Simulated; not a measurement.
# CaF6Pd, r2SCAN: a self-consistent calculation at fixed positions

Program: an electronic-structure code (development build), plane waves with its own PAW datasets. The cell is strained, with displaced atoms. It was generated, and needn't be a real material.

## Input

Lengths are in Å, energies in eV and positions fractional. Keys for the starting density, mixing and convergence are left out.

```yaml
crystal:
  lattice:
    - [2.704035, 4.579532, 0.118685]
    - [-2.56764, 4.500784, 0.01973]
    - [-2.520379, 1.548892, 4.805311]
  atoms:
    - { symbol: Ca, position: [0.511529, 0.955719, 0.510364] }
    - { symbol: F, position: [0.279277, 0.77804, 0.816976] }
    - { symbol: F, position: [0.905626, 0.487241, 0.811196] }
    - { symbol: F, position: [0.612894, 0.114355, 0.780941] }
    - { symbol: F, position: [0.750935, 0.197409, 0.160986] }
    - { symbol: F, position: [0.105902, 0.530791, 0.233539] }
    - { symbol: F, position: [0.380954, 0.879223, 0.210407] }
    - { symbol: Pd, position: [0.949197, 0.020051, 0.996302] }
kpoints:
  mp_grid: { grid: [4, 5, 4], shift: [0.0, 0.0, 0.5] }
magnetization:
  spin_polarized: false
scf:
  occupations: { method: fermi_dirac }
  lower_state_search: "off"
hamiltonian:
  pseudopotentials: { kind: paw }
  xc: r2scan
basis:
  ecutwfc: 500
```

## Result

- Free energy: -13665.3842 eV per cell, -1708.1730 eV per atom (its zero depends on the PAW datasets)
- Energy extrapolated to zero smearing: -13665.3832 eV per cell
- Valence electrons: 70
- k-points at the start of the run: 40
- Spin: not polarised

Electrons near each atom are the smooth valence density's integral over a sphere (radii in Å: Ca 1.40, F 0.96, Pd 1.40). The spheres may overlap, only waves up to 11 Å⁻¹ are summed, and the values aren't ionic charges.

| Atom | Electrons |
|---|---|
| Ca 1 | 8.65 |
| F 2 | 6.70 |
| F 3 | 6.70 |
| F 4 | 6.71 |
| F 5 | 6.99 |
| F 6 | 6.70 |
| F 7 | 6.67 |
| Pd 8 | 18.40 |

Long-wave Fourier components of the smooth valence density, as its integral over the cell times exp(-iG·r), in electrons:

| h k l | d, Å | Re | Im |
|---|---|---|---|
| 0 0 1 | 4.827 | 19.1 | 0.98 |
| 1 0 0 | 4.458 | 5.80 | 4.30 |
| 1 1 0 | 4.293 | 8.17 | 1.68 |
| 0 1 1 | 4.276 | 6.67 | -3.47 |
| 1 1 1 | 3.897 | 22.3 | 2.08 |
| 0 1 0 | 3.851 | 19.4 | 1.43 |
| 1 0 -1 | 3.809 | 23.2 | 6.43 |
| 1 0 1 | 2.917 | 12.1 | 3.06 |
| 0 1 2 | 2.797 | 11.5 | -5.80 |
| 1 1 -1 | 2.790 | 18.1 | 2.72 |
| 2 1 0 | 2.657 | 2.01 | 5.99 |
| 1 -1 -1 | 2.634 | -0.83 | 3.20 |
| 1 2 1 | 2.591 | -2.46 | 3.60 |
| 1 1 2 | 2.475 | 7.65 | -2.00 |

This state isn't known to be the ground state.
